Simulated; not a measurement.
# N2Te2Ce2, r2SCAN0: a self-consistent calculation at fixed positions

Program: an electronic-structure code (development build), plane waves with its own PAW datasets. The cell is a known structure type with other elements put in, at an estimated volume. It was generated, and needn't be a real material.

## Input

Lengths are in Å, energies in eV and positions fractional. Keys for the starting density, mixing and convergence are left out.

```yaml
crystal:
  lattice:
    - [4.04255875, 0.0, 0.0]
    - [0.0, 4.04255875, 0.0]
    - [0.0, 0.0, 7.83715224]
  atoms:
    - { symbol: "N", position: [0.0, 0.0, 0.0] }
    - { symbol: "N", position: [0.5, 0.5, 0.0] }
    - { symbol: Te, position: [0.5, 0.0, 0.624] }
    - { symbol: Te, position: [0.0, 0.5, 0.376] }
    - { symbol: Ce, position: [0.5, 0.0, 0.165], spin: 1.0 }
    - { symbol: Ce, position: [0.0, 0.5, 0.835], spin: 1.0 }
kpoints:
  mp_grid: { grid: [5, 5, 3], shift: [0, 0, 0] }
magnetization:
  spin_polarized: true
scf:
  occupations: { method: fermi_dirac }
hamiltonian:
  pseudopotentials: { kind: paw }
  xc: r2scan0
basis:
  ecutwfc: 500
```

## Result

- Free energy: -27941.9306 eV per cell, -4656.9884 eV per atom (its zero depends on the PAW datasets)
- Energy extrapolated to zero smearing: -27941.9186 eV per cell
- Valence electrons: 66
- k-points at the start of the run: 12
- Spin: collinear
- Total spin moment of the cell: about 1.3 μB

Electrons near each atom are the smooth valence density's integral over a sphere (radii in Å: N 1.02, Te 1.40, Ce 1.40). The spheres may overlap, only waves up to 11 Å⁻¹ are summed, and the values aren't ionic charges. The spin moments are the program's own, from other spheres that don't overlap.

| Atom | Electrons | Spin moment, μB |
|---|---|---|
| N 1 | 4.79 | 0.11 |
| N 2 | 4.79 | 0.11 |
| Te 3 | 14.09 | 0.36 |
| Te 4 | 14.09 | 0.36 |
| Ce 5 | 9.24 | 0.06 |
| Ce 6 | 9.24 | 0.06 |

Long-wave Fourier components of the smooth valence density, as its integral over the cell times exp(-iG·r), in electrons:

| h k l | d, Å | Re | Im |
|---|---|---|---|
| 0 0 1 | 7.837 | -0.76 | 0.00 |
| 0 0 2 | 3.919 | 2.44 | 0.00 |
| 0 1 1 | 3.593 | 0.00 | 5.22 |
| 0 1 -1 | 3.593 | 0.00 | -5.22 |
| 1 0 1 | 3.593 | 0.00 | -5.22 |
| 1 0 -1 | 3.593 | 0.00 | 5.22 |
| 1 1 0 | 2.858 | -19.2 | 0.00 |
| 1 -1 0 | 2.858 | -19.2 | 0.00 |
| 0 1 2 | 2.814 | 0.00 | -24.6 |
| 0 1 -2 | 2.814 | 0.00 | 24.6 |
| 1 0 2 | 2.814 | 0.00 | 24.6 |
| 1 0 -2 | 2.814 | 0.00 | -24.6 |
| 1 1 1 | 2.686 | 14.7 | 0.00 |
| 1 1 -1 | 2.686 | 14.7 | 0.00 |

This state isn't known to be the ground state. A hybrid can settle in a wrong state on a partly filled d or f shell, so these values are doubtful.
